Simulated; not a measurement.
# Mg2Bi2As2, HSE06: a self-consistent calculation at fixed positions

Program: an electronic-structure code (development build), plane waves with its own PAW datasets. The cell is a known structure type with other elements put in, at an estimated volume. It was generated, and needn't be a real material.

## Input

Lengths are in Å, energies in eV and positions fractional. Keys for the starting density, mixing and convergence are left out.

```yaml
crystal:
  lattice:
    - [4.751832, 0.0, 0.0]
    - [0.0, 4.751832, 0.0]
    - [0.0, 0.0, 7.670415]
  atoms:
    - { symbol: Mg, position: [0.0, 0.0, 0.0] }
    - { symbol: Mg, position: [0.5, 0.5, 0.0] }
    - { symbol: Bi, position: [0.5, 0.0, 0.6539] }
    - { symbol: Bi, position: [0.0, 0.5, 0.3461] }
    - { symbol: As, position: [0.5, 0.0, 0.2234] }
    - { symbol: As, position: [0.0, 0.5, 0.7766] }
kpoints:
  mp_grid: { grid: [2, 2, 2], shift: [0, 0, 0] }
magnetization:
  spin_polarized: false
scf:
  occupations: { method: gaussian, width: 0.1994 }
hamiltonian:
  pseudopotentials: { kind: paw }
  xc: hse06
basis:
  ecutwfc: 420
```

## Result

The hybrid ran on the mesh above. Its free energy and density were then corrected to a 4×4×3 mesh, by adding the change that a PBE run showed between the two meshes.

- Free energy: -38362.6537 eV per cell, -6393.7756 eV per atom (its zero depends on the PAW datasets)
- Valence electrons: 80
- k-points at the start of the run: 6
- Spin: not polarised

Electrons near each atom are the smooth valence density's integral over a sphere (radii in Å: Mg 1.40, Bi 1.40, As 1.40). The spheres may overlap, only waves up to 11 Å⁻¹ are summed, and the values aren't ionic charges.

| Atom | Electrons |
|---|---|
| Mg 1 | 8.76 |
| Mg 2 | 8.76 |
| Bi 3 | 12.59 |
| Bi 4 | 12.59 |
| As 5 | 13.80 |
| As 6 | 13.80 |

Long-wave Fourier components of the smooth valence density, as its integral over the cell times exp(-iG·r), in electrons:

| h k l | d, Å | Re | Im |
|---|---|---|---|
| 0 0 1 | 7.670 | 7.97 | 0.00 |
| 0 1 1 | 4.040 | 0.00 | -6.58 |
| 0 1 -1 | 4.040 | 0.00 | 6.58 |
| 1 0 1 | 4.040 | 0.00 | 6.58 |
| 1 0 -1 | 4.040 | 0.00 | -6.58 |
| 0 0 2 | 3.835 | -13.3 | 0.00 |
| 1 1 0 | 3.360 | -24.3 | 0.00 |
| 1 -1 0 | 3.360 | -24.3 | 0.00 |
| 1 1 1 | 3.078 | 19.9 | 0.00 |
| 1 1 -1 | 3.078 | 19.9 | 0.00 |
| 1 -1 1 | 3.078 | 19.9 | 0.00 |
| 1 -1 -1 | 3.078 | 19.9 | 0.00 |
| 0 1 2 | 2.984 | 0.00 | -21.1 |
| 0 1 -2 | 2.984 | 0.00 | 21.1 |

This state isn't known to be the ground state.
